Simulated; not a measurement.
# Tm2Au4Sn4, PBE: a self-consistent calculation at fixed positions

Program: an electronic-structure code (development build), plane waves with its own PAW datasets. The cell is a known structure type with other elements put in, then strained and with its atoms displaced. It was generated, and needn't be a real material.

## Input

Lengths are in Å, energies in eV and positions fractional. Keys for the starting density, mixing and convergence are left out.

```yaml
crystal:
  lattice:
    - [4.481691, 0.017546, 0.061198]
    - [0.017546, 4.601661, -0.060165]
    - [0.143154, -0.140738, 10.603568]
  atoms:
    - { symbol: Tm, position: [0.247296, 0.249287, 0.744678] }
    - { symbol: Tm, position: [0.74419, 0.749102, 0.255871] }
    - { symbol: Au, position: [0.242926, 0.238149, 0.134298] }
    - { symbol: Au, position: [0.761877, 0.752793, 0.868055] }
    - { symbol: Au, position: [0.7514, 0.258489, 0.50006] }
    - { symbol: Au, position: [0.257256, 0.761902, 0.496103] }
    - { symbol: Sn, position: [0.252897, 0.252621, 0.375643] }
    - { symbol: Sn, position: [0.750288, 0.750931, 0.62569] }
    - { symbol: Sn, position: [0.749808, 0.265896, 0.001998] }
    - { symbol: Sn, position: [0.256351, 0.743457, 0.002274] }
kpoints:
  mp_grid: { grid: [4, 4, 2], shift: [0.0, 0.5, 0.0] }
magnetization:
  spin_polarized: false
scf:
  occupations: { method: fermi_dirac }
  lower_state_search: "off"
hamiltonian:
  pseudopotentials: { kind: paw }
  xc: pbe
basis:
  ecutwfc: 420
```

## Result

- Free energy: -102520.4053 eV per cell, -10252.0405 eV per atom (its zero depends on the PAW datasets)
- Energy extrapolated to zero smearing: -102520.0066 eV per cell
- Valence electrons: 178
- k-points at the start of the run: 16
- Spin: not polarised

Electrons near each atom are the smooth valence density's integral over a sphere (radii in Å: Tm 1.40, Au 1.40, Sn 1.40). The spheres may overlap, only waves up to 11 Å⁻¹ are summed, and the values aren't ionic charges.

| Atom | Electrons |
|---|---|
| Tm 1 | 20.77 |
| Tm 2 | 20.78 |
| Au 3 | 18.14 |
| Au 4 | 18.13 |
| Au 5 | 18.07 |
| Au 6 | 18.06 |
| Sn 7 | 12.61 |
| Sn 8 | 12.57 |
| Sn 9 | 12.45 |
| Sn 10 | 12.46 |

Long-wave Fourier components of the smooth valence density, as its integral over the cell times exp(-iG·r), in electrons:

| h k l | d, Å | Re | Im |
|---|---|---|---|
| 0 0 1 | 10.598 | -5.82 | -0.90 |
| 0 0 2 | 5.299 | 12.1 | 0.35 |
| 0 1 0 | 4.600 | 0.08 | 0.07 |
| 1 0 0 | 4.480 | 0.27 | -0.01 |
| 0 1 -1 | 4.261 | -1.55 | 0.54 |
| 0 1 1 | 4.180 | 0.06 | -0.03 |
| 1 0 1 | 4.168 | 1.52 | 1.61 |
| 1 0 -1 | 4.087 | 1.22 | -1.34 |
| 0 0 3 | 3.533 | -12.7 | -1.41 |
| 0 1 -2 | 3.520 | 9.79 | 1.13 |
| 1 0 2 | 3.468 | -10.2 | 0.42 |
| 0 1 2 | 3.429 | -11.9 | -0.64 |
| 1 0 -2 | 3.376 | 8.75 | 0.16 |
| 1 1 0 | 3.223 | -32.7 | -4.14 |

This state isn't known to be the ground state.
